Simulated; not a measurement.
# Ni2O4, r2SCAN +U: a self-consistent calculation at fixed positions

Program: an electronic-structure code (development build), plane waves with its own PAW datasets. The cell is a known structure type with other elements put in, at an estimated volume. It was generated, and needn't be a real material.

## Input

Lengths are in Å, energies in eV and positions fractional. Keys for the starting density, mixing and convergence are left out.

```yaml
crystal:
  lattice:
    - [4.381706, 0.0, 0.0]
    - [0.0, 4.381706, 0.0]
    - [0.0, 0.0, 3.025431]
  atoms:
    - { symbol: Ni, position: [0.0, 0.0, 0.0], spin: 2.0 }
    - { symbol: Ni, position: [0.5, 0.5, 0.5], spin: -2.0 }
    - { symbol: O, position: [0.3053, 0.3053, 0.0] }
    - { symbol: O, position: [0.1947, 0.8053, 0.5] }
    - { symbol: O, position: [0.6947, 0.6947, 0.0] }
    - { symbol: O, position: [0.8053, 0.1947, 0.5] }
kpoints:
  mp_grid: { grid: [4, 4, 6], shift: [0.5, 0.5, 0.0] }
magnetization:
  spin_polarized: true
scf:
  occupations: { method: fermi_dirac }
hamiltonian:
  pseudopotentials: { kind: paw }
  xc: r2scan
  hubbard:
    projectors: all-electron-ortho-atomic
    sites: [{ species: Ni, l: d, u_eff: 1.62 }]
basis:
  ecutwfc: 500
```

## Result

- Free energy: -13957.1502 eV per cell, -2326.1917 eV per atom (its zero depends on the PAW datasets)
- Energy extrapolated to zero smearing: -13957.0838 eV per cell
- Valence electrons: 60
- k-points at the start of the run: 24
- Spin: collinear
- Total spin moment of the cell: about 0.0 μB

Electrons near each atom are the smooth valence density's integral over a sphere (radii in Å: Ni 1.38, O 0.95). The spheres may overlap, only waves up to 11 Å⁻¹ are summed, and the values aren't ionic charges. The spin moments are the program's own, from other spheres that don't overlap.

| Atom | Electrons | Spin moment, μB |
|---|---|---|
| Ni 1 | 18.47 | -0.78 |
| Ni 2 | 18.47 | -0.78 |
| O 3 | 5.58 | 0.38 |
| O 4 | 5.58 | 0.38 |
| O 5 | 5.58 | 0.38 |
| O 6 | 5.58 | 0.38 |

Long-wave Fourier components of the smooth valence density, as the integral over the cell of the density times exp(-iG·r), in electrons:

| h k l | d, Å | Re | Im |
|---|---|---|---|
| 1 1 0 | 3.098 | 29.0 | 0.00 |
| 1 -1 0 | 3.098 | 29.0 | 0.00 |
| 0 1 1 | 2.490 | 19.0 | 0.00 |
| 0 1 -1 | 2.490 | 19.0 | 0.00 |
| 1 0 1 | 2.490 | 19.0 | 0.00 |
| 1 0 -1 | 2.490 | 19.0 | 0.00 |
| 0 2 0 | 2.191 | 12.2 | 0.00 |
| 2 0 0 | 2.191 | 12.2 | 0.00 |
| 1 1 1 | 2.165 | -11.6 | 0.00 |
| 1 1 -1 | 2.165 | -11.6 | 0.00 |
| 1 -1 1 | 2.165 | 11.6 | 0.00 |
| 1 -1 -1 | 2.165 | 11.6 | 0.00 |
| 1 2 0 | 1.960 | 6.99 | 0.00 |
| 1 -2 0 | 1.960 | -6.99 | 0.00 |

This state isn't known to be the ground state.
